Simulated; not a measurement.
# Sb4Ag2Ce2, a composed functional: a self-consistent calculation at fixed positions

Program: an electronic-structure code (development build), plane waves with its own PAW datasets. The cell is a crystal's, with a point defect. It was generated, and needn't be a real material.

## Input

Lengths are in Å, energies in eV and positions fractional. Keys for the starting density, mixing and convergence are left out.

```yaml
crystal:
  lattice:
    - [4.38878, -0.000315, -0.000179]
    - [-0.000315, 4.388422, 6.8e-05]
    - [-0.000441, 0.000166, 10.783261]
  atoms:
    - { symbol: Sb, position: [0.76864, 0.255892, 0.008783] }
    - { symbol: Sb, position: [0.212872, 0.73036, 0.988644] }
    - { symbol: Ag, position: [0.752612, 0.252837, 0.492369] }
    - { symbol: Ce, position: [0.260216, 0.766057, 0.494512] }
    - { symbol: Sb, position: [0.228402, 0.235078, 0.663847] }
    - { symbol: Sb, position: [0.783261, 0.819688, 0.315963] }
    - { symbol: Ag, position: [0.269446, 0.251217, 0.239518] }
    - { symbol: Ce, position: [0.743612, 0.759766, 0.766937] }
kpoints:
  mp_grid: { grid: [4, 4, 2], shift: [0.0, 0.0, 0.5] }
magnetization:
  spin_polarized: false
scf:
  occupations: { method: gaussian, width: 0.0126 }
  lower_state_search: "off"
hamiltonian:
  pseudopotentials: { kind: paw }
  xc: { exchange: { rpbe: 0.36, slater: 0.64 }, correlation: pbe }
basis:
  ecutwfc: 420
```

## Result

- Free energy: -53218.3310 eV per cell, -6652.2914 eV per atom (its zero depends on the PAW datasets)
- Energy extrapolated to zero smearing: -53218.3301 eV per cell
- Valence electrons: 122
- k-points at the start of the run: 16
- Spin: not polarised

Electrons near each atom are the smooth valence density's integral over a sphere (radii in Å: Sb 1.40, Ag 1.40, Ce 1.40). The spheres may overlap, only waves up to 11 Å⁻¹ are summed, and the values aren't ionic charges.

| Atom | Electrons |
|---|---|
| Sb 1 | 13.01 |
| Sb 2 | 13.06 |
| Ag 3 | 18.20 |
| Ce 4 | 9.55 |
| Sb 5 | 13.35 |
| Sb 6 | 13.16 |
| Ag 7 | 17.87 |
| Ce 8 | 9.30 |

Long-wave Fourier components of the smooth valence density, as the integral over the cell of the density times exp(-iG·r), in electrons:

| h k l | d, Å | Re | Im |
|---|---|---|---|
| 0 0 1 | 10.783 | -11.6 | -9.22 |
| 0 0 2 | 5.392 | 10.6 | 0.46 |
| 1 0 0 | 4.389 | 5.49 | 0.03 |
| 0 1 0 | 4.388 | 4.92 | -17.4 |
| 1 0 -1 | 4.065 | 2.77 | -7.75 |
| 1 0 1 | 4.065 | 1.50 | -5.94 |
| 0 1 1 | 4.065 | -9.70 | 6.53 |
| 0 1 -1 | 4.065 | 0.57 | 12.4 |
| 0 0 3 | 3.594 | 14.9 | 9.89 |
| 1 0 -2 | 3.404 | 20.2 | 13.9 |
| 0 1 2 | 3.404 | -24.3 | 0.80 |
| 1 0 2 | 3.404 | -14.0 | 15.4 |
| 0 1 -2 | 3.404 | 15.0 | -3.62 |
| 1 -1 0 | 3.103 | -0.27 | 0.92 |

This state isn't known to be the ground state. Spin polarisation was switched off, and a magnetic state may lie much lower.
